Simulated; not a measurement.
# Rb2KF6V, a composed functional: a self-consistent calculation at fixed positions

Program: an electronic-structure code (development build), plane waves with its own PAW datasets. The cell is a slab in vacuum. It was generated, and needn't be a real material.

## Input

Lengths are in Å, energies in eV and positions fractional. Keys for the starting density, mixing and convergence are left out.

```yaml
crystal:
  lattice:
    - [6.337428, 0.0, 0.0]
    - [-2.923053, 13.776714, 0.0]
    - [0.0, 0.0, 18.69314242]
  atoms:
    - { symbol: Rb, position: [0.282747, 0.488065, 0.51677203], spin: 0.0 }
    - { symbol: Rb, position: [0.452907, 0.801074, 0.46370504], spin: 0.0 }
    - { symbol: K, position: [0.885369, 0.64093, 0.48712634], spin: 0.0 }
    - { symbol: F, position: [0.937578, 0.307818, 0.47443995], spin: 0.0 }
    - { symbol: F, position: [0.806067, 0.467395, 0.5209805], spin: 0.0 }
    - { symbol: F, position: [0.829112, 0.986277, 0.50645826], spin: 0.0 }
    - { symbol: F, position: [0.971215, 0.812666, 0.45471221], spin: 0.0 }
    - { symbol: F, position: [0.262957, 0.98421, 0.51001892], spin: 0.0 }
    - { symbol: F, position: [0.481653, 0.311519, 0.46942833], spin: 0.0 }
    - { symbol: V, position: [0.723118, 0.329685, 0.5452878], spin: 2.0 }
kpoints:
  mp_grid: { grid: [3, 2, 1], shift: [0.5, 0.0, 0.0] }
magnetization:
  spin_polarized: true
scf:
  occupations: { method: fermi_dirac }
hamiltonian:
  pseudopotentials: { kind: paw }
  xc: { exchange: r2scan, correlation: pbe }
efield:
  axis: 3
  dipole_correction: true
basis:
  ecutwfc: 500
```

## Result

- Free energy: -15871.6209 eV per cell, -1587.1621 eV per atom (its zero depends on the PAW datasets)
- Energy extrapolated to zero smearing: -15871.5995 eV per cell
- Valence electrons: 82
- k-points at the start of the run: 4
- Spin: collinear
- Total spin moment of the cell: about 2.0 μB

Electrons near each atom are the smooth valence density's integral over a sphere (radii in Å: Rb 1.40, K 1.40, F 0.96, V 1.40). The spheres may overlap, only waves up to 11 Å⁻¹ are summed, and the values aren't ionic charges. The spin moments are the program's own, from other spheres that don't overlap.

| Atom | Electrons | Spin moment, μB |
|---|---|---|
| Rb 1 | 7.44 | 0.00 |
| Rb 2 | 7.43 | 0.00 |
| K 3 | 7.87 | 0.00 |
| F 4 | 6.70 | -0.01 |
| F 5 | 6.77 | 0.02 |
| F 6 | 6.49 | -0.53 |
| F 7 | 6.68 | 0.00 |
| F 8 | 6.50 | -0.51 |
| F 9 | 6.68 | -0.02 |
| V 10 | 12.02 | 2.03 |

Long-wave Fourier components of the smooth valence density, as its integral over the cell times exp(-iG·r), in electrons:

| h k l | d, Å | Re | Im |
|---|---|---|---|
| 0 0 1 | 18.693 | -79.7 | -1.16 |
| 0 1 0 | 13.777 | -11.6 | -4.07 |
| 0 1 1 | 11.090 | 16.0 | 1.28 |
| 0 1 -1 | 11.090 | 6.32 | 6.58 |
| 0 0 2 | 9.347 | 73.0 | 2.27 |
| 0 1 2 | 7.735 | -18.8 | 1.31 |
| 0 1 -2 | 7.735 | -1.09 | -8.38 |
| 0 2 0 | 6.888 | -1.36 | 27.6 |
| 0 2 1 | 6.463 | 0.86 | -21.1 |
| 0 2 -1 | 6.463 | 0.54 | -31.7 |
| 0 0 3 | 6.231 | -63.1 | -3.22 |
| 1 0 0 | 6.199 | 7.30 | 15.8 |
| 1 -1 0 | 6.151 | -9.14 | -15.9 |
| 1 0 1 | 5.884 | -9.73 | -16.0 |

This state isn't known to be the ground state.
